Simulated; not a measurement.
# H2O4, r2SCAN: a self-consistent calculation at fixed positions

Program: an electronic-structure code (development build), plane waves with its own PAW datasets. The cell is a known structure type with other elements put in, at an estimated volume. It was generated, and needn't be a real material.

## Input

Lengths are in Å, energies in eV and positions fractional. Keys for the starting density, mixing and convergence are left out.

```yaml
crystal:
  lattice:
    - [4.389293, 0.0, 0.0]
    - [0.0, 4.389293, 0.0]
    - [0.0, 0.0, 2.547751]
  atoms:
    - { symbol: H, position: [0.0, 0.0, 0.0] }
    - { symbol: H, position: [0.5, 0.5, 0.5] }
    - { symbol: O, position: [0.3018, 0.3018, 0.0] }
    - { symbol: O, position: [0.1982, 0.8018, 0.5] }
    - { symbol: O, position: [0.6982, 0.6982, 0.0] }
    - { symbol: O, position: [0.8018, 0.1982, 0.5] }
kpoints:
  mp_grid: { grid: [4, 4, 7], shift: [0.0, 0.0, 0.0] }
magnetization:
  spin_polarized: false
scf:
  occupations: { method: fermi_dirac }
  lower_state_search: "off"
hamiltonian:
  pseudopotentials: { kind: paw }
  xc: r2scan
basis:
  ecutwfc: 500
```

## Result

- Free energy: -2283.7514 eV per cell, -380.6252 eV per atom (its zero depends on the PAW datasets)
- Energy extrapolated to zero smearing: -2283.6166 eV per cell
- Valence electrons: 26
- k-points at the start of the run: 24
- Spin: not polarised

Electrons near each atom are the smooth valence density's integral over a sphere (radii in Å: H 0.66, O 0.95). The spheres may overlap, only waves up to 11 Å⁻¹ are summed, and the values aren't ionic charges.

| Atom | Electrons |
|---|---|
| H 1 | 0.36 |
| H 2 | 0.36 |
| O 3 | 5.15 |
| O 4 | 5.15 |
| O 5 | 5.15 |
| O 6 | 5.15 |

Long-wave Fourier components of the smooth valence density, as its integral over the cell times exp(-iG·r), in electrons:

| h k l | d, Å | Re | Im |
|---|---|---|---|
| 1 1 0 | 3.104 | 2.62 | 0.00 |
| 1 -1 0 | 3.104 | 2.62 | 0.00 |
| 0 1 1 | 2.204 | -3.57 | 0.00 |
| 0 1 -1 | 2.204 | -3.57 | 0.00 |
| 1 0 1 | 2.204 | -3.57 | 0.00 |
| 1 0 -1 | 2.204 | -3.57 | 0.00 |
| 0 2 0 | 2.195 | -9.61 | 0.00 |
| 2 0 0 | 2.195 | -9.61 | 0.00 |
| 1 1 1 | 1.969 | -9.99 | 0.00 |
| 1 1 -1 | 1.969 | -9.99 | 0.00 |
| 1 -1 1 | 1.969 | 9.99 | 0.00 |
| 1 -1 -1 | 1.969 | 9.99 | 0.00 |
| 1 2 0 | 1.963 | 6.40 | 0.00 |
| 1 -2 0 | 1.963 | -6.40 | 0.00 |

This state isn't known to be the ground state.
